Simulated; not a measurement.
# O2Ga2B2, PBE: a self-consistent calculation at fixed positions

Program: an electronic-structure code (development build), plane waves with its own PAW datasets. The cell is a known structure type with other elements put in, at an estimated volume. It was generated, and needn't be a real material.

## Input

Lengths are in Å, energies in eV and positions fractional. Keys for the starting density, mixing and convergence are left out.

```yaml
crystal:
  lattice:
    - [2.799342, 0.0, 0.0]
    - [0.0, 2.799342, 0.0]
    - [0.0, 0.0, 7.058387]
  atoms:
    - { symbol: O, position: [0.75, 0.75, 0.73063] }
    - { symbol: O, position: [0.25, 0.25, 0.26937] }
    - { symbol: Ga, position: [0.25, 0.25, 0.9146] }
    - { symbol: Ga, position: [0.75, 0.75, 0.0854] }
    - { symbol: B, position: [0.75, 0.75, 0.4152] }
    - { symbol: B, position: [0.25, 0.25, 0.5848] }
kpoints:
  mp_grid: { grid: [6, 6, 3], shift: [0.0, 0.0, 0.0] }
magnetization:
  spin_polarized: false
scf:
  occupations: { method: gaussian, width: 0.1076 }
  lower_state_search: "off"
hamiltonian:
  pseudopotentials: { kind: paw }
  xc: pbe
basis:
  ecutwfc: 420
```

## Result

- Free energy: -9000.3202 eV per cell, -1500.0534 eV per atom (its zero depends on the PAW datasets)
- Energy extrapolated to zero smearing: -9000.3133 eV per cell
- Valence electrons: 44
- k-points at the start of the run: 20
- Spin: not polarised

Electrons near each atom are the smooth valence density's integral over a sphere (radii in Å: O 0.95, Ga 1.40, B 1.15). The spheres may overlap, only waves up to 11 Å⁻¹ are summed, and the values aren't ionic charges.

| Atom | Electrons |
|---|---|
| O 1 | 5.53 |
| O 2 | 5.53 |
| Ga 3 | 12.67 |
| Ga 4 | 12.67 |
| B 5 | 2.29 |
| B 6 | 2.29 |

Long-wave Fourier components of the smooth valence density, as its integral over the cell times exp(-iG·r), in electrons:

| h k l | d, Å | Re | Im |
|---|---|---|---|
| 0 0 1 | 7.058 | 14.8 | 0.00 |
| 0 0 2 | 3.529 | 1.74 | 0.00 |
| 0 1 1 | 2.602 | 1.50 | 0.00 |
| 0 1 -1 | 2.602 | -1.50 | 0.00 |
| 1 0 1 | 2.602 | 1.50 | 0.00 |
| 1 0 -1 | 2.602 | -1.50 | 0.00 |
| 0 0 3 | 2.353 | 2.16 | 0.00 |
| 0 1 2 | 2.193 | 13.7 | 0.00 |
| 0 1 -2 | 2.193 | -13.7 | 0.00 |
| 1 0 2 | 2.193 | 13.7 | 0.00 |
| 1 0 -2 | 2.193 | -13.7 | 0.00 |
| 1 1 0 | 1.979 | -20.3 | 0.00 |
| 1 -1 0 | 1.979 | 20.3 | 0.00 |
| 1 1 1 | 1.906 | -10.3 | 0.00 |

This state isn't known to be the ground state.
